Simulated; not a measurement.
# S8Sr4Pt2, r2SCAN: a self-consistent calculation at fixed positions

Program: an electronic-structure code (development build), plane waves with its own PAW datasets. The cell is a known structure type with other elements put in, then strained and with its atoms displaced. It was generated, and needn't be a real material.

## Input

Lengths are in Å, energies in eV and positions fractional. Keys for the starting density, mixing and convergence are left out.

```yaml
crystal:
  lattice:
    - [0.018388, 5.59017, 5.603117]
    - [5.637449, -0.088641, 5.710146]
    - [5.714678, 5.774427, -0.165869]
  atoms:
    - { symbol: S, position: [0.38017, 0.373468, 0.374365] }
    - { symbol: S, position: [0.384016, 0.871785, 0.868313] }
    - { symbol: S, position: [0.369166, 0.374127, 0.869737] }
    - { symbol: S, position: [0.877232, 0.374681, 0.873296] }
    - { symbol: S, position: [0.863672, 0.383566, 0.372292] }
    - { symbol: S, position: [0.893748, 0.870488, 0.868979] }
    - { symbol: S, position: [0.377744, 0.863373, 0.388686] }
    - { symbol: S, position: [0.870401, 0.875406, 0.382135] }
    - { symbol: Sr, position: [0.629395, 0.62489, 0.611689] }
    - { symbol: Sr, position: [0.131265, 0.630466, 0.629478] }
    - { symbol: Sr, position: [0.623981, 0.621557, 0.126819] }
    - { symbol: Sr, position: [0.626094, 0.124063, 0.637136] }
    - { symbol: Pt, position: [0.001033, 0.998686, 0.013755] }
    - { symbol: Pt, position: [0.251035, 0.257636, 0.243881] }
kpoints:
  mp_grid: { grid: [3, 3, 3], shift: [0.5, 0.5, 0.0] }
magnetization:
  spin_polarized: false
scf:
  occupations: { method: gaussian, width: 0.1048 }
  lower_state_search: "off"
hamiltonian:
  pseudopotentials: { kind: paw }
  xc: r2scan
basis:
  ecutwfc: 500
```

## Result

- Free energy: -46551.8483 eV per cell, -3325.1320 eV per atom (its zero depends on the PAW datasets)
- Energy extrapolated to zero smearing: -46551.7994 eV per cell
- Valence electrons: 124
- k-points at the start of the run: 14
- Spin: not polarised

Electrons near each atom are the smooth valence density's integral over a sphere (radii in Å: S 1.32, Sr 1.40, Pt 1.40). The spheres may overlap, only waves up to 11 Å⁻¹ are summed, and the values aren't ionic charges.

| Atom | Electrons |
|---|---|
| S 1 | 5.27 |
| S 2 | 5.28 |
| S 3 | 5.30 |
| S 4 | 5.25 |
| S 5 | 5.31 |
| S 6 | 5.29 |
| S 7 | 5.29 |
| S 8 | 5.27 |
| Sr 9 | 8.17 |
| Sr 10 | 8.18 |
| Sr 11 | 8.13 |
| Sr 12 | 8.15 |
| Pt 13 | 16.62 |
| Pt 14 | 16.59 |

Long-wave Fourier components of the smooth valence density, as its integral over the cell times exp(-iG·r), in electrons:

| h k l | d, Å | Re | Im |
|---|---|---|---|
| 0 0 1 | 6.757 | 4.26 | -4.98 |
| 0 1 0 | 6.636 | 3.26 | -3.67 |
| 1 1 1 | 6.503 | 3.26 | 4.28 |
| 1 0 0 | 6.475 | 4.15 | -4.60 |
| 1 1 0 | 5.734 | 0.94 | 0.81 |
| 1 0 1 | 5.721 | 1.98 | -1.90 |
| 0 1 1 | 5.666 | 0.02 | -1.09 |
| 0 1 -1 | 4.150 | 26.6 | -2.26 |
| 1 1 2 | 4.059 | 26.1 | -4.74 |
| 1 0 -1 | 4.050 | 26.1 | -0.54 |
| 1 2 1 | 4.011 | 26.1 | -2.19 |
| 1 -1 0 | 3.993 | 26.0 | -0.04 |
| 2 1 1 | 3.957 | 26.0 | -0.32 |
| 1 1 -1 | 3.514 | 19.3 | -17.9 |

This state isn't known to be the ground state.
